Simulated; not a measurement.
# Se8Zn2Sr2, a composed functional: a self-consistent calculation at fixed positions

Program: an electronic-structure code (development build), plane waves with its own PAW datasets. The cell is a known structure type with other elements put in, at an estimated volume. It was generated, and needn't be a real material.

## Input

Lengths are in Å, energies in eV and positions fractional. Keys for the starting density, mixing and convergence are left out.

```yaml
crystal:
  lattice:
    - [0.0, 6.388363, 0.0]
    - [6.388363, 0.0, 0.0]
    - [3.194181, 3.194181, -6.83454]
  atoms:
    - { symbol: Se, position: [0.227, 0.322, 0.836] }
    - { symbol: Se, position: [0.072, 0.187, 0.336] }
    - { symbol: Se, position: [0.937, 0.842, 0.836] }
    - { symbol: Se, position: [0.592, 0.477, 0.336] }
    - { symbol: Se, position: [0.523, 0.928, 0.664] }
    - { symbol: Se, position: [0.678, 0.063, 0.164] }
    - { symbol: Se, position: [0.813, 0.408, 0.664] }
    - { symbol: Se, position: [0.158, 0.773, 0.164] }
    - { symbol: Zn, position: [0.0, 0.0, 0.0] }
    - { symbol: Zn, position: [0.75, 0.25, 0.5] }
    - { symbol: Sr, position: [0.5, 0.5, 0.0] }
    - { symbol: Sr, position: [0.25, 0.75, 0.5] }
kpoints:
  mp_grid: { grid: [3, 3, 3], shift: [0.0, 0.0, 0.0] }
magnetization:
  spin_polarized: false
scf:
  occupations: { method: fermi_dirac }
  lower_state_search: "off"
hamiltonian:
  pseudopotentials: { kind: paw }
  xc: { exchange: slater, correlation: lda }
basis:
  ecutwfc: 420
```

## Result

- Free energy: -56448.9719 eV per cell, -4704.0810 eV per atom (its zero depends on the PAW datasets)
- Energy extrapolated to zero smearing: -56448.7942 eV per cell
- Valence electrons: 172
- k-points at the start of the run: 6
- Spin: not polarised

Electrons near each atom are the smooth valence density's integral over a sphere (radii in Å: Se 1.40, Zn 1.40, Sr 1.40). The spheres may overlap, only waves up to 11 Å⁻¹ are summed, and the values aren't ionic charges.

| Atom | Electrons |
|---|---|
| Se 1 | 15.05 |
| Se 2 | 15.05 |
| Se 3 | 15.05 |
| Se 4 | 15.05 |
| Se 5 | 15.05 |
| Se 6 | 15.05 |
| Se 7 | 15.05 |
| Se 8 | 15.05 |
| Zn 9 | 12.72 |
| Zn 10 | 12.72 |
| Sr 11 | 8.17 |
| Sr 12 | 8.17 |

Long-wave Fourier components of the smooth valence density, as its integral over the cell times exp(-iG·r), in electrons:

| h k l | d, Å | Re | Im |
|---|---|---|---|
| 0 1 0 | 5.787 | 12.0 | -12.0 |
| 0 1 1 | 5.787 | 12.0 | 12.0 |
| 1 0 0 | 5.787 | 12.0 | 12.0 |
| 1 0 1 | 5.787 | 12.0 | -12.0 |
| 1 1 0 | 3.768 | 32.4 | 0.00 |
| 1 -1 1 | 3.768 | 32.4 | 0.00 |
| 1 -1 -1 | 3.768 | 32.4 | 0.00 |
| 1 1 2 | 3.768 | 32.4 | 0.00 |
| 0 1 2 | 3.709 | 17.4 | -17.4 |
| 0 1 -1 | 3.709 | 17.4 | 17.4 |
| 1 0 2 | 3.709 | 17.4 | 17.4 |
| 1 0 -1 | 3.709 | 17.4 | -17.4 |
| 0 0 2 | 3.417 | -15.6 | 0.00 |
| 0 2 1 | 3.194 | -28.6 | 0.00 |

This state isn't known to be the ground state.
